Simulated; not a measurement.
# As6Ta2O2, a composed functional: a self-consistent calculation at fixed positions

Program: an electronic-structure code (development build), plane waves with its own PAW datasets. The cell is a known structure type with other elements put in, at an estimated volume, with no exact symmetry. It was generated, and needn't be a real material.

## Input

Lengths are in Å, energies in eV and positions fractional. Keys for the starting density, mixing and convergence are left out.

```yaml
crystal:
  lattice:
    - [3.07188842, 5.30655626, -0.01503352]
    - [-3.00222387, 5.26633576, -0.02169267]
    - [0.00592735, -0.01886927, 5.40328873]
  atoms:
    - { symbol: As, position: [0.151881, 0.155265, 0.272871] }
    - { symbol: As, position: [0.801497, 0.334356, 0.740095] }
    - { symbol: As, position: [0.63888, 0.178784, 0.268778] }
    - { symbol: As, position: [0.841932, 0.814374, 0.750514] }
    - { symbol: As, position: [0.175909, 0.68169, 0.224523] }
    - { symbol: As, position: [0.329637, 0.831377, 0.75089] }
    - { symbol: Ta, position: [0.65837, 0.666671, 0.24473] }
    - { symbol: Ta, position: [0.363255, 0.301195, 0.752954] }
    - { symbol: O, position: [0.003579, 0.011659, 0.980353] }
    - { symbol: O, position: [0.991747, 0.006518, 0.495107] }
kpoints:
  mp_grid: { grid: [4, 4, 4], shift: [0.5, 0.5, 0.5] }
magnetization:
  spin_polarized: false
scf:
  occupations: { method: fermi_dirac }
  lower_state_search: "off"
hamiltonian:
  pseudopotentials: { kind: paw }
  xc: { exchange: rpw86, correlation: lda }
basis:
  ecutwfc: 420
```

## Result

- Free energy: -50883.2374 eV per cell, -5088.3237 eV per atom (its zero depends on the PAW datasets)
- Energy extrapolated to zero smearing: -50883.1293 eV per cell
- Valence electrons: 128
- k-points at the start of the run: 32
- Spin: not polarised

Electrons near each atom are the smooth valence density's integral over a sphere (radii in Å: As 1.40, Ta 1.40, O 0.95). The spheres may overlap, only waves up to 11 Å⁻¹ are summed, and the values aren't ionic charges.

| Atom | Electrons |
|---|---|
| As 1 | 14.04 |
| As 2 | 14.02 |
| As 3 | 13.96 |
| As 4 | 13.92 |
| As 5 | 13.95 |
| As 6 | 13.99 |
| Ta 7 | 10.82 |
| Ta 8 | 10.85 |
| O 9 | 5.71 |
| O 10 | 5.73 |

Long-wave Fourier components of the smooth valence density, as its integral over the cell times exp(-iG·r), in electrons:

| h k l | d, Å | Re | Im |
|---|---|---|---|
| 0 0 1 | 5.403 | -1.52 | 0.87 |
| 1 0 0 | 5.297 | 8.51 | 0.61 |
| 1 1 0 | 5.286 | 18.0 | -0.92 |
| 0 1 0 | 5.237 | 14.8 | -0.08 |
| 1 1 -1 | 3.792 | -2.60 | 2.19 |
| 1 0 -1 | 3.785 | 8.19 | -1.89 |
| 1 0 1 | 3.780 | -7.72 | -2.59 |
| 0 1 -1 | 3.771 | 3.06 | 5.13 |
| 1 1 1 | 3.765 | 3.60 | 1.00 |
| 0 1 1 | 3.750 | -7.20 | 4.60 |
| 2 1 0 | 3.066 | 1.20 | -5.00 |
| 1 -1 0 | 3.037 | 1.45 | -8.19 |
| 1 2 0 | 3.031 | 2.38 | -2.04 |
| 0 0 2 | 2.702 | -58.0 | 1.98 |

This state isn't known to be the ground state.
